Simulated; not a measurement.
# NiMg3N, HSE06: a self-consistent calculation at fixed positions

Program: an electronic-structure code (development build), plane waves with its own PAW datasets. The cell is a known structure type with other elements put in, then strained and with its atoms displaced. It was generated, and needn't be a real material.

## Input

Lengths are in Å, energies in eV and positions fractional. Keys for the starting density, mixing and convergence are left out.

```yaml
crystal:
  lattice:
    - [3.930573, 0.003235, 0.001686]
    - [0.003235, 3.938909, 0.004559]
    - [0.001686, 0.004559, 3.934558]
  atoms:
    - { symbol: Ni, position: [0.020358, 0.013064, 0.004356], spin: 2.0 }
    - { symbol: Mg, position: [0.981264, 0.471293, 0.489903] }
    - { symbol: Mg, position: [0.495891, 0.008762, 0.510364] }
    - { symbol: Mg, position: [0.498558, 0.471149, 0.995367] }
    - { symbol: "N", position: [0.504001, 0.522351, 0.509879] }
kpoints:
  mp_grid: { grid: [5, 5, 5], shift: [0, 0, 0] }
magnetization:
  spin_polarized: true
scf:
  occupations: { method: fermi_dirac }
hamiltonian:
  pseudopotentials: { kind: paw }
  xc: hse06
basis:
  ecutwfc: 420
```

## Result

- Free energy: -11993.8215 eV per cell, -2398.7643 eV per atom (its zero depends on the PAW datasets)
- Energy extrapolated to zero smearing: -11993.7926 eV per cell
- Valence electrons: 53
- k-points at the start of the run: 63
- Spin: collinear, with every site's spin moment under 0.01 μB

Electrons near each atom are the smooth valence density's integral over a sphere (radii in Å: Ni 1.38, Mg 1.40, N 1.02). The spheres may overlap, only waves up to 11 Å⁻¹ are summed, and the values aren't ionic charges.

| Atom | Electrons |
|---|---|
| Ni 1 | 17.66 |
| Mg 2 | 9.79 |
| Mg 3 | 9.79 |
| Mg 4 | 9.78 |
| N 5 | 5.15 |

Long-wave Fourier components of the smooth valence density, as its integral over the cell times exp(-iG·r), in electrons:

| h k l | d, Å | Re | Im |
|---|---|---|---|
| 0 1 0 | 3.939 | 3.40 | -4.04 |
| 0 0 1 | 3.934 | 3.18 | 0.08 |
| 1 0 0 | 3.931 | 2.97 | -1.19 |
| 0 1 1 | 2.787 | 9.56 | -1.14 |
| 1 1 0 | 2.785 | 9.54 | -3.90 |
| 1 0 1 | 2.782 | 9.63 | -4.14 |
| 0 1 -1 | 2.780 | 9.70 | -1.34 |
| 1 -1 0 | 2.780 | 9.60 | -1.49 |
| 1 0 -1 | 2.780 | 9.60 | -0.81 |
| 1 1 1 | 2.275 | 26.7 | 0.82 |
| 1 -1 -1 | 2.272 | 27.4 | -1.78 |
| 1 1 -1 | 2.271 | 27.1 | 0.81 |
| 1 -1 1 | 2.269 | 27.5 | -1.74 |
| 0 2 0 | 1.969 | 28.6 | 1.13 |

This state isn't known to be the ground state.
